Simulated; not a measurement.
# Ru6Sm2H2, PBE: a self-consistent calculation at fixed positions

Program: an electronic-structure code (development build), plane waves with its own PAW datasets. The cell is a known structure type with other elements put in, at an estimated volume. It was generated, and needn't be a real material.

## Input

Lengths are in Å, energies in eV and positions fractional. Keys for the starting density, mixing and convergence are left out.

```yaml
crystal:
  lattice:
    - [4.21026008, 4.21026008, 0.0]
    - [4.21026008, -4.21026008, 0.0]
    - [0.0, 0.0, 4.21026008]
  atoms:
    - { symbol: Ru, position: [0.25, 0.75, 0.5], spin: 2.0 }
    - { symbol: Ru, position: [0.75, 0.25, 0.5], spin: 2.0 }
    - { symbol: Ru, position: [0.25, 0.25, 0.5], spin: 2.0 }
    - { symbol: Ru, position: [0.75, 0.75, 0.5], spin: 2.0 }
    - { symbol: Ru, position: [0.0, 0.5, 0.0], spin: 2.0 }
    - { symbol: Ru, position: [0.5, 0.0, 0.0], spin: 2.0 }
    - { symbol: Sm, position: [0.0, 0.0, 0.0], spin: 5.0 }
    - { symbol: Sm, position: [0.5, 0.5, 0.0], spin: 5.0 }
    - { symbol: H, position: [0.0, 0.5, 0.5] }
    - { symbol: H, position: [0.5, 0.0, 0.5] }
kpoints:
  mp_grid: { grid: [3, 3, 4], shift: [0.0, 0.0, 0.0] }
magnetization:
  spin_polarized: true
scf:
  occupations: { method: fermi_dirac, width: 0.0121 }
hamiltonian:
  pseudopotentials: { kind: paw }
  xc: pbe
basis:
  ecutwfc: 420
```

## Result

- Free energy: -51790.3166 eV per cell, -5179.0317 eV per atom (its zero depends on the PAW datasets)
- Energy extrapolated to zero smearing: -51790.3128 eV per cell
- Valence electrons: 130
- k-points at the start of the run: 9
- Spin: collinear
- Total spin moment of the cell: about 8.1 μB

Electrons near each atom are the smooth valence density's integral over a sphere (radii in Å: Ru 1.40, Sm 1.40, H 0.66). The spheres may overlap, only waves up to 11 Å⁻¹ are summed, and the values aren't ionic charges. The spin moments are the program's own, from other spheres that don't overlap.

| Atom | Electrons | Spin moment, μB |
|---|---|---|
| Ru 1 | 15.01 | -0.38 |
| Ru 2 | 15.01 | -0.38 |
| Ru 3 | 15.01 | -0.38 |
| Ru 4 | 15.01 | -0.38 |
| Ru 5 | 15.01 | -0.33 |
| Ru 6 | 15.01 | -0.33 |
| Sm 7 | 13.95 | 5.21 |
| Sm 8 | 13.95 | 5.21 |
| H 9 | 0.61 | 0.00 |
| H 10 | 0.61 | 0.00 |

Long-wave Fourier components of the smooth valence density, as its integral over the cell times exp(-iG·r), in electrons:

| h k l | d, Å | Re | Im |
|---|---|---|---|
| 0 0 1 | 4.210 | -3.21 | 0.00 |
| 1 1 0 | 4.210 | -3.17 | 0.00 |
| 1 -1 0 | 4.210 | -3.17 | 0.00 |
| 0 2 0 | 2.977 | -0.76 | 0.00 |
| 1 1 1 | 2.977 | -0.78 | 0.00 |
| 1 1 -1 | 2.977 | -0.78 | 0.00 |
| 1 -1 1 | 2.977 | -0.78 | 0.00 |
| 1 -1 -1 | 2.977 | -0.78 | 0.00 |
| 2 0 0 | 2.977 | -0.76 | 0.00 |
| 0 2 1 | 2.431 | 58.6 | 0.00 |
| 0 2 -1 | 2.431 | 58.6 | 0.00 |
| 2 0 1 | 2.431 | 58.6 | 0.00 |
| 2 0 -1 | 2.431 | 58.6 | 0.00 |
| 0 0 2 | 2.105 | 49.4 | 0.00 |

This state isn't known to be the ground state. An open f shell has many self-consistent states, and a run often ends in a higher one.
